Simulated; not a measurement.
# Cu2O4H4, PBE: a self-consistent calculation at fixed positions

Program: an electronic-structure code (development build), plane waves with its own PAW datasets. The cell is strained, with displaced atoms. It was generated, and needn't be a real material.

## Input

Lengths are in Å, energies in eV and positions fractional. Keys for the starting density, mixing and convergence are left out.

```yaml
crystal:
  lattice:
    - [3.000338, -0.009092, -0.043024]
    - [1.51651, -5.172016, -0.102846]
    - [0.076737, -0.080718, -5.535385]
  atoms:
    - { symbol: Cu, position: [0.177778, 0.637287, 0.756838] }
    - { symbol: Cu, position: [0.838, 0.359829, 0.251557] }
    - { symbol: O, position: [0.55479, 0.895766, 0.74037] }
    - { symbol: O, position: [0.482507, 0.117753, 0.251755] }
    - { symbol: O, position: [0.812494, 0.406066, 0.800669] }
    - { symbol: O, position: [0.21345, 0.612039, 0.310628] }
    - { symbol: H, position: [0.481444, 0.000649, 0.594157] }
    - { symbol: H, position: [0.466607, 0.020615, 0.096959] }
    - { symbol: H, position: [0.882326, 0.184455, 0.813608] }
    - { symbol: H, position: [0.074037, 0.827095, 0.2978] }
kpoints:
  mp_grid: { grid: [6, 4, 3], shift: [0.5, 0.0, 0.0] }
magnetization:
  spin_polarized: false
scf:
  occupations: { method: cold, width: 0.0333 }
  lower_state_search: "off"
hamiltonian:
  pseudopotentials: { kind: paw }
  xc: pbe
basis:
  ecutwfc: 420
```

## Result

- Free energy: -15579.9096 eV per cell, -1557.9910 eV per atom (its zero depends on the PAW datasets)
- Energy extrapolated to zero smearing: -15579.9099 eV per cell
- Valence electrons: 66
- k-points at the start of the run: 36
- Spin: not polarised

Electrons near each atom are the smooth valence density's integral over a sphere (radii in Å: Cu 1.40, O 0.95, H 0.66). The spheres may overlap, only waves up to 11 Å⁻¹ are summed, and the values aren't ionic charges.

| Atom | Electrons |
|---|---|
| Cu 1 | 18.91 |
| Cu 2 | 18.84 |
| O 3 | 5.83 |
| O 4 | 5.79 |
| O 5 | 5.69 |
| O 6 | 5.68 |
| H 7 | 1.06 |
| H 8 | 0.90 |
| H 9 | 0.69 |
| H 10 | 0.75 |

Long-wave Fourier components of the smooth valence density, as its integral over the cell times exp(-iG·r), in electrons:

| h k l | d, Å | Re | Im |
|---|---|---|---|
| 0 0 1 | 5.532 | -0.10 | 0.06 |
| 0 1 0 | 5.166 | -20.2 | -0.15 |
| 0 1 1 | 3.834 | -24.5 | -2.49 |
| 0 1 -1 | 3.720 | 23.2 | -1.71 |
| 1 1 0 | 2.885 | 5.23 | 0.41 |
| 1 0 0 | 2.876 | 7.72 | 0.04 |
| 0 0 2 | 2.766 | -42.9 | 6.12 |
| 1 1 1 | 2.596 | -14.0 | -2.40 |
| 0 2 0 | 2.583 | -0.75 | -0.50 |
| 1 0 1 | 2.571 | 14.8 | 1.53 |
| 1 0 -1 | 2.533 | -13.5 | 2.41 |
| 1 1 -1 | 2.522 | 14.1 | -1.42 |
| 0 1 2 | 2.470 | 14.8 | -5.23 |
| 0 1 -2 | 2.408 | 16.0 | 5.76 |

This state isn't known to be the ground state.
